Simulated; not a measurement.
# La3Se3AgMgAs, a composed functional: a self-consistent calculation at fixed positions

Program: an electronic-structure code (development build), plane waves with its own PAW datasets. The cell is a stack of two films. It was generated, and needn't be a real material.

## Input

Lengths are in Å, energies in eV and positions fractional. Keys for the starting density, mixing and convergence are left out.

```yaml
crystal:
  lattice:
    - [4.417817, 0.009004, 0.080396]
    - [2.201111, -3.777649, 0.056662]
    - [0.261795, -0.061907, 14.342011]
  atoms:
    - { symbol: La, position: [0.414475, 0.444428, 0.168438] }
    - { symbol: La, position: [0.75172, 0.820654, 0.417873] }
    - { symbol: La, position: [0.040222, 0.126906, 0.640563] }
    - { symbol: Se, position: [0.761871, 0.800406, 0.052307] }
    - { symbol: Se, position: [0.101001, 0.109036, 0.2994] }
    - { symbol: Se, position: [0.469541, 0.477795, 0.503821] }
    - { symbol: Ag, position: [0.898111, 0.835583, 0.837196] }
    - { symbol: Mg, position: [0.544657, 0.494932, 0.788911] }
    - { symbol: As, position: [0.251935, 0.196922, 0.908446] }
kpoints:
  mp_grid: { grid: [5, 5, 2], shift: [0.5, 0.5, 0.5] }
magnetization:
  spin_polarized: false
scf:
  occupations: { method: fermi_dirac, width: 0.0346 }
  lower_state_search: "off"
hamiltonian:
  pseudopotentials: { kind: paw }
  xc:
    exchange: { pbe: { weight: 1.0, kappa: 1.056, mu: 0.2095 } }
    correlation: { pbe: { weight: 1.0, beta: 0.0836 } }
basis:
  ecutwfc: 420
```

## Result

- Free energy: -49460.2311 eV per cell, -5495.5812 eV per atom (its zero depends on the PAW datasets)
- Energy extrapolated to zero smearing: -49460.2120 eV per cell
- Valence electrons: 125
- k-points at the start of the run: 25
- Spin: not polarised

Electrons near each atom are the smooth valence density's integral over a sphere (radii in Å: La 1.40, Se 1.40, Ag 1.40, Mg 1.40, As 1.40). The spheres may overlap, only waves up to 11 Å⁻¹ are summed, and the values aren't ionic charges.

| Atom | Electrons |
|---|---|
| La 1 | 8.18 |
| La 2 | 8.35 |
| La 3 | 8.21 |
| Se 4 | 15.02 |
| Se 5 | 15.15 |
| Se 6 | 15.28 |
| Ag 7 | 18.22 |
| Mg 8 | 9.16 |
| As 9 | 13.88 |

Long-wave Fourier components of the smooth valence density, as its integral over the cell times exp(-iG·r), in electrons:

| h k l | d, Å | Re | Im |
|---|---|---|---|
| 0 0 1 | 14.335 | 8.23 | 7.62 |
| 0 0 2 | 7.167 | 2.23 | 22.7 |
| 0 0 3 | 4.778 | -19.7 | 1.45 |
| 1 0 0 | 3.821 | 3.42 | 3.50 |
| 1 1 0 | 3.806 | -0.16 | 7.57 |
| 0 1 0 | 3.782 | 5.67 | 2.88 |
| 1 0 1 | 3.717 | 3.59 | 6.94 |
| 1 1 1 | 3.712 | -37.0 | 13.8 |
| 1 0 -1 | 3.667 | 13.2 | 5.91 |
| 0 1 1 | 3.665 | 6.81 | 6.01 |
| 0 1 -1 | 3.649 | 15.3 | 13.5 |
| 1 1 -1 | 3.646 | -17.0 | 8.11 |
| 0 0 4 | 3.584 | -2.02 | -22.7 |
| 1 1 2 | 3.413 | -15.4 | 2.50 |

This state isn't known to be the ground state.
